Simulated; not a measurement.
# CrTe, r2SCAN: a self-consistent calculation at fixed positions

Program: an electronic-structure code (development build), plane waves with its own PAW datasets. The cell is a known structure type with other elements put in, at an estimated volume. It was generated, and needn't be a real material.

## Input

Lengths are in Å, energies in eV and positions fractional. Keys for the starting density, mixing and convergence are left out.

```yaml
crystal:
  lattice:
    - [0.0, 2.88344398, 2.88344398]
    - [2.88344398, 0.0, 2.88344398]
    - [2.88344398, 2.88344398, 0.0]
  atoms:
    - { symbol: Cr, position: [0.0, 0.0, 0.0], spin: 4.0 }
    - { symbol: Te, position: [0.5, 0.5, 0.5] }
kpoints:
  mp_grid: { grid: [5, 5, 5], shift: [0.0, 0.0, 0.0] }
magnetization:
  spin_polarized: true
scf:
  occupations: { method: fermi_dirac, width: 0.0258 }
hamiltonian:
  pseudopotentials: { kind: paw }
  xc: r2scan
basis:
  ecutwfc: 500
```

## Result

- Free energy: -10378.2085 eV per cell, -5189.1042 eV per atom (its zero depends on the PAW datasets)
- Energy extrapolated to zero smearing: -10378.2052 eV per cell
- Valence electrons: 30
- k-points at the start of the run: 10
- Spin: collinear
- Total spin moment of the cell: about 4.0 μB

Electrons near each atom are the smooth valence density's integral over a sphere (radii in Å: Cr 1.40, Te 1.40). The spheres may overlap, only waves up to 11 Å⁻¹ are summed, and the values aren't ionic charges. The spin moments are the program's own, from other spheres that don't overlap.

| Atom | Electrons | Spin moment, μB |
|---|---|---|
| Cr 1 | 12.93 | 3.88 |
| Te 2 | 14.23 | -0.17 |

Long-wave Fourier components of the smooth valence density, as the integral over the cell of the density times exp(-iG·r), in electrons:

| h k l | d, Å | Re | Im |
|---|---|---|---|
| 0 1 0 | 3.329 | -0.27 | 0.00 |
| 1 0 0 | 3.329 | -0.27 | 0.00 |
| 1 1 1 | 3.329 | -0.27 | 0.00 |
| 0 0 1 | 3.329 | -0.27 | 0.00 |
| 0 1 1 | 2.883 | 18.2 | 0.00 |
| 1 0 1 | 2.883 | 18.2 | 0.00 |
| 1 1 0 | 2.883 | 18.2 | 0.00 |
| 1 1 2 | 2.039 | 13.0 | 0.00 |
| 1 2 1 | 2.039 | 13.0 | 0.00 |
| 1 -1 0 | 2.039 | 13.0 | 0.00 |
| 2 1 1 | 2.039 | 13.0 | 0.00 |
| 0 1 -1 | 2.039 | 13.0 | 0.00 |
| 1 0 -1 | 2.039 | 13.0 | 0.00 |
| 0 1 2 | 1.739 | 0.86 | 0.00 |

This state isn't known to be the ground state.
